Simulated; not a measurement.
# K4Ge2As4, a composed functional: a self-consistent calculation at fixed positions

Program: an electronic-structure code (development build), plane waves with its own PAW datasets. The cell is strained, with displaced atoms. It was generated, and needn't be a real material.

## Input

Lengths are in Å, energies in eV and positions fractional. Keys for the starting density, mixing and convergence are left out.

```yaml
crystal:
  lattice:
    - [0.001018, -0.002849, 6.359001]
    - [6.523201, -3.40511, 3.182062]
    - [6.548412, 3.454717, -3.179996]
  atoms:
    - { symbol: K, position: [0.375691, 0.021017, 0.729603] }
    - { symbol: K, position: [0.629029, 0.99992, 0.292403] }
    - { symbol: K, position: [0.143425, 0.642537, 0.046858] }
    - { symbol: K, position: [0.874303, 0.319408, 0.977452] }
    - { symbol: Ge, position: [0.246348, 0.530425, 0.498517] }
    - { symbol: Ge, position: [0.694484, 0.568679, 0.492904] }
    - { symbol: As, position: [0.34054, 0.726423, 0.493053] }
    - { symbol: As, position: [0.609884, 0.249772, 0.54456] }
    - { symbol: As, position: [0.135184, 0.450738, 0.766148] }
    - { symbol: As, position: [0.874437, 0.490859, 0.22814] }
kpoints:
  mp_grid: { grid: [2, 2, 2], shift: [0, 0, 0] }
magnetization:
  spin_polarized: false
scf:
  occupations: { method: gaussian, width: 0.1433 }
hamiltonian:
  pseudopotentials: { kind: paw }
  xc:
    exchange: pbe
    correlation: pbe
    exx: { coeff: 0.458, omega: 0.118 }
basis:
  ecutwfc: 420
```

## Result

The hybrid ran on the mesh above. Its free energy and density were then corrected to a 4×3×3 mesh, by adding the change that a PBE run showed between the two meshes.

- Free energy: -34182.6270 eV per cell, -3418.2627 eV per atom (its zero depends on the PAW datasets)
- Valence electrons: 124
- k-points at the start of the run: 8
- Spin: not polarised

Electrons near each atom are the smooth valence density's integral over a sphere (radii in Å: K 1.40, Ge 1.40, As 1.40). The spheres may overlap, only waves up to 11 Å⁻¹ are summed, and the values aren't ionic charges.

| Atom | Electrons |
|---|---|
| K 1 | 7.84 |
| K 2 | 7.84 |
| K 3 | 7.90 |
| K 4 | 7.92 |
| Ge 5 | 13.90 |
| Ge 6 | 13.24 |
| As 7 | 15.08 |
| As 8 | 14.16 |
| As 9 | 14.25 |
| As 10 | 13.91 |

Long-wave Fourier components of the smooth valence density, as its integral over the cell times exp(-iG·r), in electrons:

| h k l | d, Å | Re | Im |
|---|---|---|---|
| 0 1 1 | 6.536 | 23.7 | -6.97 |
| 0 0 1 | 6.091 | -36.7 | 1.72 |
| 0 1 0 | 6.053 | -45.0 | 0.57 |
| 1 1 0 | 5.719 | -5.31 | 2.71 |
| 1 0 -1 | 5.718 | 9.88 | 6.77 |
| 1 1 -1 | 4.665 | -9.23 | -3.77 |
| 1 0 0 | 4.660 | -3.46 | -4.14 |
| 1 0 -2 | 3.806 | -18.7 | -4.41 |
| 1 1 1 | 3.804 | -23.0 | -6.58 |
| 1 2 0 | 3.788 | 11.3 | 8.72 |
| 1 -1 -1 | 3.785 | 6.18 | -3.42 |
| 0 1 2 | 3.690 | -19.4 | 14.2 |
| 0 2 1 | 3.665 | -6.28 | 10.1 |
| 1 2 1 | 3.595 | 0.31 | 0.57 |

This state isn't known to be the ground state.
